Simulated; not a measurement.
# Se, PBE: a self-consistent calculation at fixed positions

Program: an electronic-structure code (development build), plane waves with its own PAW datasets. The system is an isolated atom, molecule or cluster in a periodic box.

## Input

Lengths are in Å, energies in eV and positions fractional. Keys for the starting density, mixing and convergence are left out.

```yaml
crystal:
  lattice:
    - [9.070522, 0.0, 0.0]
    - [0.0, 8.782994, 0.0]
    - [0.0, 0.0, 9.021503]
  atoms:
    - { symbol: Se, position: [0.5, 0.5, 0.5], spin: 2.0 }
kpoints:
  mp_grid: { grid: [1, 1, 1], shift: [0.0, 0.0, 0.0] }
magnetization:
  spin_polarized: true
scf:
  occupations: { method: fermi_dirac }
hamiltonian:
  pseudopotentials: { kind: paw }
  xc: pbe
basis:
  ecutwfc: 420
```

## Result

- Free energy: -5466.5266 eV per cell, -5466.5266 eV per atom (its zero depends on the PAW datasets)
- Energy extrapolated to zero smearing: -5466.4311 eV per cell
- Valence electrons: 16
- k-points at the start of the run: 1
- Spin: collinear
- Total spin moment of the cell: about 2.0 μB

Electrons near each atom are the smooth valence density's integral over a sphere (radii in Å: Se 1.40). The spheres may overlap, only waves up to 11 Å⁻¹ are summed, and the values aren't ionic charges. The spin moments are the program's own, from other spheres that don't overlap.

| Atom | Electrons | Spin moment, μB |
|---|---|---|
| Se 1 | 14.47 | 2.00 |

Long-wave Fourier components of the smooth valence density, as its integral over the cell times exp(-iG·r), in electrons:

| h k l | d, Å | Re | Im |
|---|---|---|---|
| 1 0 0 | 9.070 | -15.2 | 0.00 |
| 0 0 1 | 9.021 | -15.2 | 0.00 |
| 0 1 0 | 8.783 | -15.1 | 0.00 |
| 1 0 1 | 6.396 | 14.4 | 0.00 |
| 1 0 -1 | 6.396 | 14.4 | 0.00 |
| 1 1 0 | 6.310 | 14.4 | 0.00 |
| 1 -1 0 | 6.310 | 14.4 | 0.00 |
| 0 1 1 | 6.293 | 14.4 | 0.00 |
| 0 1 -1 | 6.293 | 14.4 | 0.00 |
| 1 1 1 | 5.171 | -13.7 | 0.00 |
| 1 1 -1 | 5.171 | -13.7 | 0.00 |
| 1 -1 1 | 5.171 | -13.7 | 0.00 |
| 1 -1 -1 | 5.171 | -13.7 | 0.00 |
| 2 0 0 | 4.535 | 13.2 | 0.00 |

This state isn't known to be the ground state.
